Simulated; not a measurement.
# Cl6Sn4, PBE with spin-orbit coupling: a self-consistent calculation at fixed positions

Program: an electronic-structure code (development build), plane waves with its own PAW datasets. The cell is a known structure type with other elements put in, at an estimated volume. It was generated, and needn't be a real material.

## Input

Lengths are in Å, energies in eV and positions fractional. Keys for the starting density, mixing and convergence are left out.

```yaml
crystal:
  lattice:
    - [0.0, 3.834356, 0.0]
    - [7.496928, -1.917178, 0.0]
    - [-2.850093, 1.917178, -8.873486]
  atoms:
    - { symbol: Cl, position: [0.65905, 0.80645, 0.48835] }
    - { symbol: Cl, position: [0.34095, 0.19355, 0.51165] }
    - { symbol: Cl, position: [0.76925, 0.65605, 0.11755] }
    - { symbol: Cl, position: [0.23075, 0.34395, 0.88245] }
    - { symbol: Sn, position: [0.40983, 0.76774, 0.94808] }
    - { symbol: Sn, position: [0.59017, 0.23226, 0.05192] }
    - { symbol: Cl, position: [0.95035, 0.63169, 0.73099] }
    - { symbol: Cl, position: [0.04965, 0.36831, 0.26901] }
    - { symbol: Sn, position: [0.1369, 0.98072, 0.70692] }
    - { symbol: Sn, position: [0.8631, 0.01928, 0.29308] }
kpoints:
  mp_grid: { grid: [5, 3, 2], shift: [0.0, 0.0, 0.5] }
magnetization:
  noncollinear: true
  spin_orbit: true
scf:
  occupations: { method: fermi_dirac, width: 0.0114 }
hamiltonian:
  pseudopotentials: { kind: paw_fr }
  xc: pbe
total_charge: -1
basis:
  ecutwfc: 420
```

## Result

- Free energy: -30580.7138 eV per cell, -3058.0714 eV per atom (its zero depends on the PAW datasets)
- Energy extrapolated to zero smearing: -30580.7109 eV per cell
- Valence electrons: 99
- k-points at the start of the run: 15
- Spin: spinor wavefunctions, with every site's spin moment under 0.01 μB

Electrons near each atom are the smooth valence density's integral over a sphere (radii in Å: Cl 1.28, Sn 1.40). The spheres may overlap, only waves up to 11 Å⁻¹ are summed, and the values aren't ionic charges.

| Atom | Electrons |
|---|---|
| Cl 1 | 6.24 |
| Cl 2 | 6.24 |
| Cl 3 | 6.27 |
| Cl 4 | 6.27 |
| Sn 5 | 12.11 |
| Sn 6 | 12.11 |
| Cl 7 | 6.25 |
| Cl 8 | 6.25 |
| Sn 9 | 12.10 |
| Sn 10 | 12.10 |

Long-wave Fourier components of the smooth valence density, as its integral over the cell times exp(-iG·r), in electrons:

| h k l | d, Å | Re | Im |
|---|---|---|---|
| 0 0 1 | 8.873 | 12.6 | 0.00 |
| 0 1 0 | 7.138 | 16.3 | 0.00 |
| 0 1 -1 | 6.641 | -0.24 | 0.00 |
| 0 1 1 | 4.880 | -21.3 | 0.00 |
| 0 0 2 | 4.437 | -0.10 | 0.00 |
| 0 1 -2 | 4.423 | -3.74 | 0.00 |
| 0 2 -1 | 3.729 | -16.0 | 0.00 |
| 1 0 0 | 3.684 | 1.04 | 0.00 |
| 1 -1 1 | 3.684 | 1.04 | 0.00 |
| 0 2 0 | 3.569 | -10.4 | 0.00 |
| 1 0 1 | 3.569 | 6.79 | 0.00 |
| 1 -1 0 | 3.569 | 6.79 | 0.00 |
| 0 1 2 | 3.338 | -8.45 | 0.00 |
| 0 2 -2 | 3.321 | -23.7 | 0.00 |

A later search on this cell and these settings reached a state 1.8 meV per atom lower, so the state above isn't the ground state.
